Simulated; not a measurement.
# Hg2N2O6, a composed functional: a self-consistent calculation at fixed positions

Program: an electronic-structure code (development build), plane waves with its own PAW datasets. The cell is a known structure type with other elements put in, then strained and with its atoms displaced. It was generated, and needn't be a real material.

## Input

Lengths are in Å, energies in eV and positions fractional. Keys for the starting density, mixing and convergence are left out.

```yaml
crystal:
  lattice:
    - [5.103677, -0.133357, 0.096908]
    - [-2.667329, 4.687739, -0.001338]
    - [-2.486022, 1.665595, 5.337125]
  atoms:
    - { symbol: Hg, position: [0.027101, 0.997942, 0.00909] }
    - { symbol: Hg, position: [0.538403, 0.532747, 0.525252] }
    - { symbol: "N", position: [0.251367, 0.742139, 0.751634] }
    - { symbol: "N", position: [0.764247, 0.251014, 0.261342] }
    - { symbol: O, position: [0.5544, 0.757365, 0.765838] }
    - { symbol: O, position: [0.224496, 0.015711, 0.759807] }
    - { symbol: O, position: [0.993112, 0.447056, 0.75496] }
    - { symbol: O, position: [0.476251, 0.272073, 0.231956] }
    - { symbol: O, position: [0.738806, 0.990062, 0.244011] }
    - { symbol: O, position: [0.023508, 0.506135, 0.248526] }
kpoints:
  mp_grid: { grid: [3, 3, 2], shift: [0, 0, 0] }
magnetization:
  spin_polarized: false
scf:
  occupations: { method: gaussian, width: 0.0713 }
hamiltonian:
  pseudopotentials: { kind: paw }
  xc:
    exchange: pbe
    correlation: pbe
    exx: { coeff: 0.308, omega: 0.18 }
basis:
  ecutwfc: 420
```

## Result

The hybrid ran on the mesh above. Its free energy and density were then corrected to a 4×4×4 mesh, by adding the change that a PBE run showed between the two meshes.

- Free energy: -31785.1182 eV per cell, -3178.5118 eV per atom (its zero depends on the PAW datasets)
- Valence electrons: 86
- k-points at the start of the run: 10
- Spin: not polarised

Electrons near each atom are the smooth valence density's integral over a sphere (radii in Å: Hg 1.40, N 1.02, O 0.95). The spheres may overlap, only waves up to 11 Å⁻¹ are summed, and the values aren't ionic charges.

| Atom | Electrons |
|---|---|
| Hg 1 | 18.57 |
| Hg 2 | 18.39 |
| N 3 | 5.08 |
| N 4 | 5.57 |
| O 5 | 5.65 |
| O 6 | 5.58 |
| O 7 | 5.67 |
| O 8 | 5.63 |
| O 9 | 5.74 |
| O 10 | 5.82 |

Long-wave Fourier components of the smooth valence density, as its integral over the cell times exp(-iG·r), in electrons:

| h k l | d, Å | Re | Im |
|---|---|---|---|
| 0 0 1 | 5.366 | 1.83 | 1.88 |
| 0 1 0 | 4.410 | -0.05 | 1.86 |
| 1 -1 -1 | 4.362 | 0.98 | -5.47 |
| 1 0 0 | 4.262 | 1.25 | 1.40 |
| 0 1 1 | 4.044 | 14.7 | -4.84 |
| 1 -1 0 | 4.010 | 16.8 | -0.65 |
| 1 0 -1 | 3.769 | 14.6 | -4.22 |
| 1 0 1 | 3.027 | 34.8 | -7.01 |
| 0 1 -1 | 3.000 | 37.4 | -0.49 |
| 1 -1 -2 | 2.983 | 36.2 | 0.83 |
| 1 -2 -1 | 2.696 | 15.8 | 1.01 |
| 0 0 2 | 2.683 | -6.99 | -4.20 |
| 0 1 2 | 2.669 | 0.70 | 5.85 |
| 1 -1 1 | 2.661 | -0.15 | 0.56 |

This state isn't known to be the ground state.
